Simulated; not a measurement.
# Ni2C2O6, r2SCAN: a self-consistent calculation at fixed positions

Program: an electronic-structure code (development build), plane waves with its own PAW datasets. The cell matches entry 9007712 of the Crystallography Open Database, at 1.031 times its volume per atom.

## Input

Lengths are in Å, energies in eV and positions fractional. Keys for the starting density, mixing and convergence are left out.

```yaml
crystal:
  lattice:
    - [2.32931922, 1.34482993, 4.96166156]
    - [-2.32931922, 1.34482993, 4.96166156]
    - [0.0, -2.68966995, 4.96166156]
  symmetry: { detect: false, time_reversal: true }
  atoms:
    - { symbol: Ni, position: [0.0, 0.0, 0.0], spin: 2.0 }
    - { symbol: Ni, position: [0.5, 0.5, 0.5], spin: 2.0 }
    - { symbol: C, position: [0.25, 0.25, 0.25] }
    - { symbol: C, position: [0.75, 0.75, 0.75] }
    - { symbol: O, position: [0.9701, 0.25, 0.5299] }
    - { symbol: O, position: [0.5299, 0.9701, 0.25] }
    - { symbol: O, position: [0.25, 0.5299, 0.9701] }
    - { symbol: O, position: [0.0299, 0.75, 0.4701] }
    - { symbol: O, position: [0.4701, 0.0299, 0.75] }
    - { symbol: O, position: [0.75, 0.4701, 0.0299] }
kpoints:
  mp_grid: { grid: [5, 5, 5], shift: [0.0, 0.0, 0.0] }
magnetization:
  spin_polarized: true
scf:
  occupations: { method: fermi_dirac }
  lower_state_search: standard
hamiltonian:
  pseudopotentials: { kind: paw }
  xc: r2scan
basis:
  ecutwfc: 500
```

## Result

- Free energy: -15603.7794 eV per cell, -1560.3779 eV per atom (its zero depends on the PAW datasets)
- Energy extrapolated to zero smearing: -15603.7794 eV per cell
- Valence electrons: 80
- k-points at the start of the run: 63
- Spin: collinear
- Total spin moment of the cell: about 0.0 μB

Electrons near each atom are the smooth valence density's integral over a sphere (radii in Å: Ni 1.38, C 1.06, O 0.95). The spheres may overlap, only waves up to 11 Å⁻¹ are summed, and the values aren't ionic charges. The spin moments are the program's own, from other spheres that don't overlap.

| Atom | Electrons | Spin moment, μB |
|---|---|---|
| Ni 1 | 17.36 | 1.68 |
| Ni 2 | 17.36 | -1.68 |
| C 3 | 5.71 | 0.00 |
| C 4 | 5.71 | 0.00 |
| O 5 | 5.97 | 0.00 |
| O 6 | 5.97 | 0.00 |
| O 7 | 5.97 | 0.00 |
| O 8 | 5.97 | 0.00 |
| O 9 | 5.97 | 0.00 |
| O 10 | 5.97 | 0.00 |

Long-wave Fourier components of the smooth valence density, as its integral over the cell times exp(-iG·r), in electrons:

| h k l | d, Å | Re | Im |
|---|---|---|---|
| 0 1 1 | 3.547 | 18.0 | 0.00 |
| 1 0 1 | 3.547 | 18.0 | 0.00 |
| 1 1 0 | 3.547 | 18.0 | 0.00 |
| 1 1 2 | 2.735 | 34.4 | 0.00 |
| 1 2 1 | 2.735 | 34.4 | 0.00 |
| 2 1 1 | 2.735 | 34.4 | 0.00 |
| 2 2 2 | 2.481 | -2.00 | 0.00 |
| 1 0 -1 | 2.329 | 16.7 | 0.00 |
| 0 1 -1 | 2.329 | 16.7 | 0.00 |
| 1 -1 0 | 2.329 | 16.7 | 0.00 |
| 0 1 2 | 2.108 | -15.2 | 0.00 |
| 1 0 2 | 2.108 | 15.2 | 0.00 |
| 2 0 1 | 2.108 | -15.2 | 0.00 |
| 0 2 1 | 2.108 | 15.2 | 0.00 |

This state isn't known to be the ground state.
